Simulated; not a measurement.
# Mo4N2, r2SCAN with spin-orbit coupling: a self-consistent calculation at fixed positions

Program: an electronic-structure code (development build), plane waves with its own PAW datasets. The cell is strained, with displaced atoms. It was generated, and needn't be a real material.

## Input

Lengths are in Å, energies in eV and positions fractional. Keys for the starting density, mixing and convergence are left out.

```yaml
crystal:
  lattice:
    - [0.002326, 4.338652, -0.014834]
    - [4.315871, 0.002326, 0.015673]
    - [2.144172, 2.184616, -4.092463]
  atoms:
    - { symbol: Mo, position: [0.226875, 0.241737, 0.521089], spin: 2, spin_axis: [0.41955, 0.42747, -0.80078] }
    - { symbol: Mo, position: [0.945942, 0.472395, 0.013665], spin: 2, spin_axis: [0.41955, 0.42747, -0.80078] }
    - { symbol: Mo, position: [0.495891, 0.007754, 0.013753], spin: 2, spin_axis: [0.41955, 0.42747, -0.80078] }
    - { symbol: Mo, position: [0.712412, 0.757751, 0.503211], spin: 2, spin_axis: [0.41955, 0.42747, -0.80078] }
    - { symbol: "N", position: [0.925871, 0.005471, 0.029127] }
    - { symbol: "N", position: [0.770588, 0.249336, 0.499372] }
kpoints:
  mp_grid: { grid: [5, 5, 5], shift: [0.0, 0.5, 0.0] }
magnetization:
  noncollinear: true
  spin_orbit: true
scf:
  occupations: { method: fermi_dirac }
hamiltonian:
  pseudopotentials: { kind: paw_fr }
  xc: r2scan
basis:
  ecutwfc: 500
```

## Result

- Free energy: -20617.8988 eV per cell, -3436.3165 eV per atom (its zero depends on the PAW datasets)
- Energy extrapolated to zero smearing: -20617.8340 eV per cell
- Valence electrons: 66
- k-points at the start of the run: 125
- Spin: spinor wavefunctions, with every site's spin moment under 0.01 μB

Electrons near each atom are the smooth valence density's integral over a sphere (radii in Å: Mo 1.40, N 1.02). The spheres may overlap, only waves up to 11 Å⁻¹ are summed, and the values aren't ionic charges.

| Atom | Electrons |
|---|---|
| Mo 1 | 12.87 |
| Mo 2 | 13.00 |
| Mo 3 | 13.02 |
| Mo 4 | 12.97 |
| N 5 | 5.35 |
| N 6 | 5.18 |

Long-wave Fourier components of the smooth valence density, as its integral over the cell times exp(-iG·r), in electrons:

| h k l | d, Å | Re | Im |
|---|---|---|---|
| 0 0 1 | 4.093 | -0.05 | -0.95 |
| 1 0 1 | 3.844 | 4.77 | 0.58 |
| 0 1 0 | 3.829 | 4.89 | -6.05 |
| 1 0 0 | 3.822 | 2.47 | 8.25 |
| 0 1 1 | 3.806 | 3.69 | 0.77 |
| 1 1 1 | 3.061 | 0.55 | 0.69 |
| 1 -1 0 | 3.058 | -0.61 | 3.21 |
| 1 -1 1 | 2.462 | -18.5 | -1.22 |
| 1 1 0 | 2.452 | -17.7 | -4.28 |
| 1 1 2 | 2.451 | -17.9 | -1.47 |
| 1 -1 -1 | 2.438 | -18.2 | -4.14 |
| 1 0 2 | 2.317 | 1.05 | 4.45 |
| 0 1 -1 | 2.314 | 1.46 | 1.48 |
| 1 0 -1 | 2.303 | 0.93 | 0.79 |

This state isn't known to be the ground state.
